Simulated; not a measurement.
# Be3F6, r2SCAN: a self-consistent calculation at fixed positions

Program: an electronic-structure code (development build), plane waves with its own PAW datasets. The cell matches entry 1531931 of the Crystallography Open Database, at 0.996 times its volume per atom.

## Input

Lengths are in Å, energies in eV and positions fractional. Keys for the starting density, mixing and convergence are left out.

```yaml
crystal:
  lattice:
    - [2.446523, 4.237498, 0.0]
    - [-2.446523, 4.237498, 0.0]
    - [0.0, 0.0, 5.372365]
  atoms:
    - { symbol: Be, position: [0.5, 0.5, 0.0] }
    - { symbol: Be, position: [0.5, 0.0, 0.33333] }
    - { symbol: Be, position: [0.0, 0.5, 0.66667] }
    - { symbol: F, position: [0.211, 0.211, 0.5] }
    - { symbol: F, position: [0.789, 0.422, 0.83333] }
    - { symbol: F, position: [0.578, 0.211, 0.16667] }
    - { symbol: F, position: [0.789, 0.789, 0.5] }
    - { symbol: F, position: [0.211, 0.578, 0.83333] }
    - { symbol: F, position: [0.422, 0.789, 0.16667] }
kpoints:
  mp_grid: { grid: [4, 4, 4], shift: [0.0, 0.0, 0.5] }
magnetization:
  spin_polarized: false
scf:
  occupations: { method: fermi_dirac }
  lower_state_search: "off"
hamiltonian:
  pseudopotentials: { kind: paw }
  xc: r2scan
basis:
  ecutwfc: 500
```

## Result

- Free energy: -5152.5672 eV per cell, -572.5075 eV per atom (its zero depends on the PAW datasets)
- Energy extrapolated to zero smearing: -5152.5672 eV per cell
- Valence electrons: 48
- k-points at the start of the run: 8
- Spin: not polarised

Electrons near each atom are the smooth valence density's integral over a sphere (radii in Å: Be 1.31, F 0.96). The spheres may overlap, only waves up to 11 Å⁻¹ are summed, and the values aren't ionic charges.

| Atom | Electrons |
|---|---|
| Be 1 | 5.68 |
| Be 2 | 5.68 |
| Be 3 | 5.68 |
| F 4 | 6.86 |
| F 5 | 6.86 |
| F 6 | 6.86 |
| F 7 | 6.86 |
| F 8 | 6.86 |
| F 9 | 6.86 |

Long-wave Fourier components of the smooth valence density, as its integral over the cell times exp(-iG·r), in electrons:

| h k l | d, Å | Re | Im |
|---|---|---|---|
| 0 1 0 | 4.237 | -5.77 | 0.00 |
| 1 0 0 | 4.237 | -5.77 | 0.00 |
| 1 1 0 | 4.237 | -5.77 | 0.00 |
| 0 1 1 | 3.327 | -7.05 | -12.2 |
| 0 1 -1 | 3.327 | -7.05 | 12.2 |
| 1 0 1 | 3.327 | -7.05 | 12.2 |
| 1 0 -1 | 3.327 | -7.05 | -12.2 |
| 1 1 1 | 3.327 | 14.1 | 0.00 |
| 1 1 -1 | 3.327 | 14.1 | 0.00 |
| 1 2 0 | 2.446 | -3.44 | 0.00 |
| 1 -1 0 | 2.446 | -3.44 | 0.00 |
| 2 1 0 | 2.446 | -3.44 | 0.00 |
| 0 1 2 | 2.269 | 5.00 | -8.66 |
| 0 1 -2 | 2.269 | 5.00 | 8.66 |

This state isn't known to be the ground state.
